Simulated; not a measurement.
# CuO6TeSr2, r2SCAN +U: a self-consistent calculation at fixed positions

Program: an electronic-structure code (development build), plane waves with its own PAW datasets. The cell is a known structure type with other elements put in, then strained and with its atoms displaced. It was generated, and needn't be a real material.

## Input

Lengths are in Å, energies in eV and positions fractional. Keys for the starting density, mixing and convergence are left out.

```yaml
crystal:
  lattice:
    - [-0.054302, 5.378223, 0.007495]
    - [5.488678, -0.054302, 0.053827]
    - [2.67558, 2.656167, -4.117352]
  atoms:
    - { symbol: Cu, position: [0.018975, 0.97021, 0.018658] }
    - { symbol: O, position: [0.224399, 0.253971, 0.017931] }
    - { symbol: O, position: [0.25347, 0.741994, 0.023355] }
    - { symbol: O, position: [0.687006, 0.741175, 0.038236] }
    - { symbol: O, position: [0.751297, 0.245986, 0.990073] }
    - { symbol: Te, position: [0.473646, 0.473804, 0.018335] }
    - { symbol: O, position: [0.278802, 0.296415, 0.411392] }
    - { symbol: O, position: [0.73969, 0.71217, 0.529402] }
    - { symbol: Sr, position: [0.708772, 0.251776, 0.506154] }
    - { symbol: Sr, position: [0.238296, 0.755182, 0.517687] }
kpoints:
  mp_grid: { grid: [4, 4, 4], shift: [0.5, 0.5, 0.5] }
magnetization:
  spin_polarized: true
scf:
  occupations: { method: fermi_dirac, width: 0.1318 }
hamiltonian:
  pseudopotentials: { kind: paw }
  xc: r2scan
  hubbard:
    projectors: all-electron-ortho-atomic
    sites: [{ species: Cu, l: d, u_eff: 6.08 }]
    double_counting: amf
basis:
  ecutwfc: 500
```

## Result

- Free energy: -24150.7537 eV per cell, -2415.0754 eV per atom (its zero depends on the PAW datasets)
- Energy extrapolated to zero smearing: -24150.7537 eV per cell
- Valence electrons: 91
- k-points at the start of the run: 32
- Spin: collinear
- Total spin moment of the cell: about 1.0 μB

Electrons near each atom are the smooth valence density's integral over a sphere (radii in Å: Cu 1.40, O 0.95, Te 1.40, Sr 1.40). The spheres may overlap, only waves up to 11 Å⁻¹ are summed, and the values aren't ionic charges. The spin moments are the program's own, from other spheres that don't overlap.

| Atom | Electrons | Spin moment, μB |
|---|---|---|
| Cu 1 | 19.05 | 0.85 |
| O 2 | 5.93 | 0.02 |
| O 3 | 5.90 | 0.02 |
| O 4 | 5.80 | 0.03 |
| O 5 | 5.77 | 0.01 |
| Te 6 | 16.37 | 0.00 |
| O 7 | 6.08 | 0.01 |
| O 8 | 5.74 | 0.01 |
| Sr 9 | 8.03 | 0.00 |
| Sr 10 | 8.02 | 0.00 |

Eigenvalues of the Hubbard occupation matrices (spin up; spin down):

- Cu 1 3d: 0.98 0.99 0.99 0.99 1.00; 0.14 0.98 0.99 1.00 1.00

Long-wave Fourier components of the smooth valence density, as the integral over the cell of the density times exp(-iG·r), in electrons:

| h k l | d, Å | Re | Im |
|---|---|---|---|
| 0 1 0 | 4.619 | 1.08 | 1.23 |
| 0 1 1 | 4.535 | 4.02 | 0.42 |
| 1 0 0 | 4.519 | 0.73 | -4.27 |
| 1 0 1 | 4.506 | 1.39 | -4.55 |
| 0 0 1 | 4.147 | 25.9 | -6.35 |
| 1 -1 0 | 3.880 | 24.1 | -4.10 |
| 1 1 1 | 3.803 | 24.8 | 0.37 |
| 1 -1 1 | 2.850 | 22.4 | -5.43 |
| 1 1 0 | 2.825 | 22.9 | 3.36 |
| 1 -1 -1 | 2.817 | 21.3 | 6.19 |
| 1 1 2 | 2.781 | 22.4 | -3.80 |
| 0 2 1 | 2.744 | 21.1 | 6.47 |
| 2 0 1 | 2.689 | 20.8 | -2.91 |
| 0 1 -1 | 2.489 | 8.11 | 0.58 |

This state isn't known to be the ground state.
